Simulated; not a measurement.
# Tl, r2SCAN: a self-consistent calculation at fixed positions

Program: an electronic-structure code (development build), plane waves with its own PAW datasets. The system is an isolated atom, molecule or cluster in a periodic box.

## Input

Lengths are in Å, energies in eV and positions fractional. Keys for the starting density, mixing and convergence are left out.

```yaml
crystal:
  lattice:
    - [9.726249, 0.0, 0.0]
    - [0.0, 10.846798, 0.0]
    - [0.0, 0.0, 11.566814]
  atoms:
    - { symbol: Tl, position: [0.356773, 0.821264, 0.546786] }
kpoints:
  mp_grid: { grid: [1, 1, 1], shift: [0.0, 0.0, 0.0] }
magnetization:
  spin_polarized: false
scf:
  occupations: { method: gaussian, width: 0.0264 }
  lower_state_search: "off"
hamiltonian:
  pseudopotentials: { kind: paw }
  xc: r2scan
basis:
  ecutwfc: 500
```

## Result

- Free energy: -11456.0846 eV per cell, -11456.0846 eV per atom (its zero depends on the PAW datasets)
- Energy extrapolated to zero smearing: -11456.0772 eV per cell
- Valence electrons: 13
- k-points at the start of the run: 1
- Spin: not polarised

Electrons near each atom are the smooth valence density's integral over a sphere (radii in Å: Tl 1.40). The spheres may overlap, only waves up to 11 Å⁻¹ are summed, and the values aren't ionic charges.

| Atom | Electrons |
|---|---|
| Tl 1 | 11.14 |

Long-wave Fourier components of the smooth valence density, as its integral over the cell times exp(-iG·r), in electrons:

| h k l | d, Å | Re | Im |
|---|---|---|---|
| 0 0 1 | 11.567 | -11.6 | 3.52 |
| 0 1 0 | 10.847 | 5.33 | 11.1 |
| 1 0 0 | 9.726 | -7.56 | -9.52 |
| 0 1 1 | 7.912 | -7.81 | -8.52 |
| 0 1 -1 | 7.912 | -1.77 | -11.4 |
| 1 0 1 | 7.444 | 9.39 | 6.51 |
| 1 0 -1 | 7.444 | 4.20 | 10.6 |
| 1 1 0 | 7.241 | 5.04 | -10.4 |
| 1 -1 0 | 7.241 | -11.2 | 2.55 |
| 1 1 1 | 6.138 | -1.71 | 10.7 |
| 1 1 -1 | 6.138 | -7.39 | 7.99 |
| 1 -1 1 | 6.138 | 9.46 | -5.38 |
| 1 -1 -1 | 6.138 | 10.9 | 0.77 |
| 0 0 2 | 5.783 | 8.52 | -5.68 |

This state isn't known to be the ground state.
